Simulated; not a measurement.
# Yb2Ce2Se6, PBE: a self-consistent calculation at fixed positions

Program: an electronic-structure code (development build), plane waves with its own PAW datasets. The cell is strained, with displaced atoms. It was generated, and needn't be a real material.

## Input

Lengths are in Å, energies in eV and positions fractional. Keys for the starting density, mixing and convergence are left out.

```yaml
crystal:
  lattice:
    - [4.099232, 0.030207, -0.047285]
    - [2.000571, -6.807863, -0.051185]
    - [0.116174, -0.041678, -10.077979]
  atoms:
    - { symbol: Yb, position: [0.011633, 0.996952, 0.997326] }
    - { symbol: Yb, position: [0.998989, 0.001753, 0.498983] }
    - { symbol: Ce, position: [0.751651, 0.506079, 0.756341] }
    - { symbol: Ce, position: [0.248726, 0.4853, 0.245907] }
    - { symbol: Se, position: [0.092386, 0.825884, 0.752636] }
    - { symbol: Se, position: [0.905674, 0.173725, 0.251164] }
    - { symbol: Se, position: [0.347396, 0.288454, 0.944906] }
    - { symbol: Se, position: [0.661989, 0.707204, 0.44193] }
    - { symbol: Se, position: [0.647165, 0.7011, 0.062909] }
    - { symbol: Se, position: [0.359294, 0.292588, 0.558081] }
kpoints:
  mp_grid: { grid: [5, 3, 2], shift: [0.0, 0.0, 0.5] }
magnetization:
  spin_polarized: false
scf:
  occupations: { method: fermi_dirac }
  lower_state_search: "off"
hamiltonian:
  pseudopotentials: { kind: paw }
  xc: pbe
basis:
  ecutwfc: 420
```

## Result

- Free energy: -73573.1189 eV per cell, -7357.3119 eV per atom (its zero depends on the PAW datasets)
- Energy extrapolated to zero smearing: -73572.7795 eV per cell
- Valence electrons: 168
- k-points at the start of the run: 15
- Spin: not polarised

Electrons near each atom are the smooth valence density's integral over a sphere (radii in Å: Yb 1.40, Ce 1.40, Se 1.40). The spheres may overlap, only waves up to 11 Å⁻¹ are summed, and the values aren't ionic charges.

| Atom | Electrons |
|---|---|
| Yb 1 | 22.00 |
| Yb 2 | 21.99 |
| Ce 3 | 9.18 |
| Ce 4 | 9.18 |
| Se 5 | 15.13 |
| Se 6 | 15.14 |
| Se 7 | 15.05 |
| Se 8 | 15.00 |
| Se 9 | 15.03 |
| Se 10 | 15.01 |

Long-wave Fourier components of the smooth valence density, as its integral over the cell times exp(-iG·r), in electrons:

| h k l | d, Å | Re | Im |
|---|---|---|---|
| 0 0 1 | 10.076 | 0.76 | -0.48 |
| 0 1 0 | 6.822 | 22.3 | -0.58 |
| 0 1 1 | 5.671 | -7.41 | 1.13 |
| 0 1 -1 | 5.627 | 6.12 | -0.23 |
| 0 0 2 | 5.038 | 37.9 | 0.84 |
| 0 1 2 | 4.069 | 29.1 | 1.29 |
| 0 1 -2 | 4.036 | 29.3 | -2.25 |
| 1 0 0 | 3.941 | 29.0 | -0.39 |
| 1 1 0 | 3.909 | 26.8 | -0.68 |
| 1 0 1 | 3.695 | 15.9 | -2.59 |
| 1 1 1 | 3.675 | -13.4 | -1.48 |
| 1 0 -1 | 3.646 | -16.1 | -3.08 |
| 1 1 -1 | 3.615 | 14.1 | -3.17 |
| 0 2 0 | 3.411 | -8.04 | -0.51 |

This state isn't known to be the ground state.
